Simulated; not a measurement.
# Ga4ErPt2, PBE: a self-consistent calculation at fixed positions

Program: an electronic-structure code (development build), plane waves with its own PAW datasets. The cell is a known structure type with other elements put in, then strained and with its atoms displaced. It was generated, and needn't be a real material.

## Input

Lengths are in Å, energies in eV and positions fractional. Keys for the starting density, mixing and convergence are left out.

```yaml
crystal:
  lattice:
    - [0.015739, -0.003172, 5.340177]
    - [3.34058, -3.364991, 2.681978]
    - [3.312838, 3.352989, -2.662187]
  atoms:
    - { symbol: Ga, position: [0.350025, 0.987605, 0.659033] }
    - { symbol: Ga, position: [0.263296, 0.465523, 0.979691] }
    - { symbol: Ga, position: [0.665112, 0.024505, 0.426225] }
    - { symbol: Ga, position: [0.712725, 0.584366, 0.015252] }
    - { symbol: Er, position: [0.033736, 0.005719, 0.041793] }
    - { symbol: Pt, position: [0.755576, 0.486547, 0.526752] }
    - { symbol: Pt, position: [0.214765, 0.554993, 0.515794] }
kpoints:
  mp_grid: { grid: [4, 4, 4], shift: [0.0, 0.0, 0.5] }
magnetization:
  spin_polarized: false
scf:
  occupations: { method: fermi_dirac }
  lower_state_search: "off"
hamiltonian:
  pseudopotentials: { kind: paw }
  xc: pbe
basis:
  ecutwfc: 420
```

## Result

- Free energy: -52267.1392 eV per cell, -7466.7342 eV per atom (its zero depends on the PAW datasets)
- Energy extrapolated to zero smearing: -52266.8473 eV per cell
- Valence electrons: 110
- k-points at the start of the run: 32
- Spin: not polarised

Electrons near each atom are the smooth valence density's integral over a sphere (radii in Å: Ga 1.40, Er 1.40, Pt 1.40). The spheres may overlap, only waves up to 11 Å⁻¹ are summed, and the values aren't ionic charges.

| Atom | Electrons |
|---|---|
| Ga 1 | 12.20 |
| Ga 2 | 12.29 |
| Ga 3 | 12.11 |
| Ga 4 | 12.25 |
| Er 5 | 20.16 |
| Pt 6 | 17.07 |
| Pt 7 | 17.09 |

Long-wave Fourier components of the smooth valence density, as its integral over the cell times exp(-iG·r), in electrons:

| h k l | d, Å | Re | Im |
|---|---|---|---|
| 0 1 0 | 4.735 | -8.46 | 5.43 |
| 0 0 1 | 4.718 | -5.22 | 3.83 |
| 1 1 -1 | 4.182 | 6.43 | -0.87 |
| 1 0 0 | 4.177 | 5.57 | -3.05 |
| 1 1 0 | 4.177 | 5.30 | -3.19 |
| 1 0 -1 | 4.153 | 6.09 | -0.74 |
| 0 1 -1 | 3.357 | 7.58 | 3.89 |
| 0 1 1 | 3.327 | 5.61 | -3.53 |
| 2 1 -1 | 2.670 | 27.1 | -4.52 |
| 1 2 -1 | 2.621 | 20.6 | -3.32 |
| 1 0 1 | 2.613 | 23.2 | -11.0 |
| 1 -1 0 | 2.612 | 4.17 | -1.70 |
| 1 2 0 | 2.612 | 10.3 | -4.22 |
| 1 1 -2 | 2.609 | 28.3 | 10.4 |

This state isn't known to be the ground state.
